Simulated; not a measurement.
# Co2TaGa, PBE: a self-consistent calculation at fixed positions

Program: an electronic-structure code (development build), plane waves with its own PAW datasets. The cell is a known structure type with other elements put in, then strained and with its atoms displaced. It was generated, and needn't be a real material.

## Input

Lengths are in Å, energies in eV and positions fractional. Keys for the starting density, mixing and convergence are left out.

```yaml
crystal:
  lattice:
    - [-0.01554, 2.997306, 3.03243]
    - [2.99525, 0.003052, 3.013837]
    - [3.012508, 2.995971, -0.014205]
  atoms:
    - { symbol: Co, position: [0.225458, 0.228508, 0.276041] }
    - { symbol: Co, position: [0.724255, 0.776658, 0.706881] }
    - { symbol: Ta, position: [0.5027, 0.552247, 0.473432] }
    - { symbol: Ga, position: [0.05297, 0.984877, 0.966901] }
kpoints:
  mp_grid: { grid: [5, 5, 5], shift: [0.0, 0.0, 0.5] }
magnetization:
  spin_polarized: false
scf:
  occupations: { method: fermi_dirac }
  lower_state_search: "off"
hamiltonian:
  pseudopotentials: { kind: paw }
  xc: pbe
basis:
  ecutwfc: 420
```

## Result

- Free energy: -23968.2291 eV per cell, -5992.0573 eV per atom (its zero depends on the PAW datasets)
- Energy extrapolated to zero smearing: -23968.1595 eV per cell
- Valence electrons: 60
- k-points at the start of the run: 63
- Spin: not polarised

Electrons near each atom are the smooth valence density's integral over a sphere (radii in Å: Co 1.39, Ta 1.40, Ga 1.40). The spheres may overlap, only waves up to 11 Å⁻¹ are summed, and the values aren't ionic charges.

| Atom | Electrons |
|---|---|
| Co 1 | 17.05 |
| Co 2 | 17.03 |
| Ta 3 | 11.36 |
| Ga 4 | 12.43 |

Long-wave Fourier components of the smooth valence density, as the integral over the cell of the density times exp(-iG·r), in electrons:

| h k l | d, Å | Re | Im |
|---|---|---|---|
| 1 0 0 | 3.492 | 1.49 | -3.10 |
| 0 0 1 | 3.490 | -3.85 | 0.43 |
| 1 1 1 | 3.468 | 4.15 | 1.45 |
| 0 1 0 | 3.463 | 6.64 | 3.35 |
| 1 1 0 | 3.030 | -9.77 | -8.04 |
| 0 1 1 | 3.011 | -10.1 | 0.70 |
| 1 0 1 | 2.995 | -8.64 | -5.36 |
| 1 0 -1 | 2.148 | 29.8 | -2.40 |
| 2 1 1 | 2.132 | 29.4 | 3.66 |
| 0 1 -1 | 2.129 | 29.3 | -3.95 |
| 1 2 1 | 2.124 | 30.2 | 2.22 |
| 1 1 2 | 2.124 | 29.7 | 6.00 |
| 1 -1 0 | 2.123 | 29.7 | 1.60 |
| 2 1 0 | 1.830 | 0.33 | -3.21 |

This state isn't known to be the ground state. Spin polarisation was switched off, and a magnetic state may lie much lower.
